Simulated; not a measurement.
# NiCl2, HSE06: a self-consistent calculation at fixed positions

Program: an electronic-structure code (development build), plane waves with its own PAW datasets. The cell matches entry 9009132 of the Crystallography Open Database, at 0.985 times its volume per atom.

## Input

Lengths are in Å, energies in eV and positions fractional. Keys for the starting density, mixing and convergence are left out.

```yaml
crystal:
  lattice:
    - [1.76240025, 1.01752623, 5.74864816]
    - [-1.76240025, 1.01752623, 5.74864816]
    - [0.0, -2.03504252, 5.74864816]
  atoms:
    - { symbol: Ni, position: [0.0, 0.0, 0.0], spin: 2.0 }
    - { symbol: Cl, position: [0.25, 0.25, 0.25] }
    - { symbol: Cl, position: [0.75, 0.75, 0.75] }
kpoints:
  mp_grid: { grid: [6, 6, 6], shift: [0, 0, 0] }
magnetization:
  spin_polarized: true
scf:
  occupations: { method: fermi_dirac }
hamiltonian:
  pseudopotentials: { kind: paw }
  xc: hse06
basis:
  ecutwfc: 420
```

## Result

- Free energy: -8001.3907 eV per cell, -2667.1302 eV per atom (its zero depends on the PAW datasets)
- Energy extrapolated to zero smearing: -8001.3907 eV per cell
- Valence electrons: 32
- k-points at the start of the run: 32
- Spin: collinear
- Total spin moment of the cell: about 2.0 μB

Electrons near each atom are the smooth valence density's integral over a sphere (radii in Å: Ni 1.38, Cl 1.28). The spheres may overlap, only waves up to 11 Å⁻¹ are summed, and the values aren't ionic charges. The spin moments are the program's own, from other spheres that don't overlap.

| Atom | Electrons | Spin moment, μB |
|---|---|---|
| Ni 1 | 17.02 | 1.71 |
| Cl 2 | 6.24 | 0.13 |
| Cl 3 | 6.24 | 0.13 |

Long-wave Fourier components of the smooth valence density, as its integral over the cell times exp(-iG·r), in electrons:

| h k l | d, Å | Re | Im |
|---|---|---|---|
| 1 1 1 | 5.749 | 16.3 | 0.00 |
| 0 0 1 | 3.006 | 13.4 | 0.00 |
| 0 1 0 | 3.006 | 13.4 | 0.00 |
| 1 0 0 | 3.006 | 13.4 | 0.00 |
| 0 1 1 | 2.878 | 6.56 | 0.00 |
| 1 0 1 | 2.878 | 6.56 | 0.00 |
| 1 1 0 | 2.878 | 6.56 | 0.00 |
| 2 2 2 | 2.874 | 6.61 | 0.00 |
| 1 1 2 | 2.491 | 17.2 | 0.00 |
| 1 2 1 | 2.491 | 17.2 | 0.00 |
| 2 1 1 | 2.491 | 17.2 | 0.00 |
| 1 2 2 | 2.286 | 11.5 | 0.00 |
| 2 1 2 | 2.286 | 11.5 | 0.00 |
| 2 2 1 | 2.286 | 11.5 | 0.00 |

This state isn't known to be the ground state.
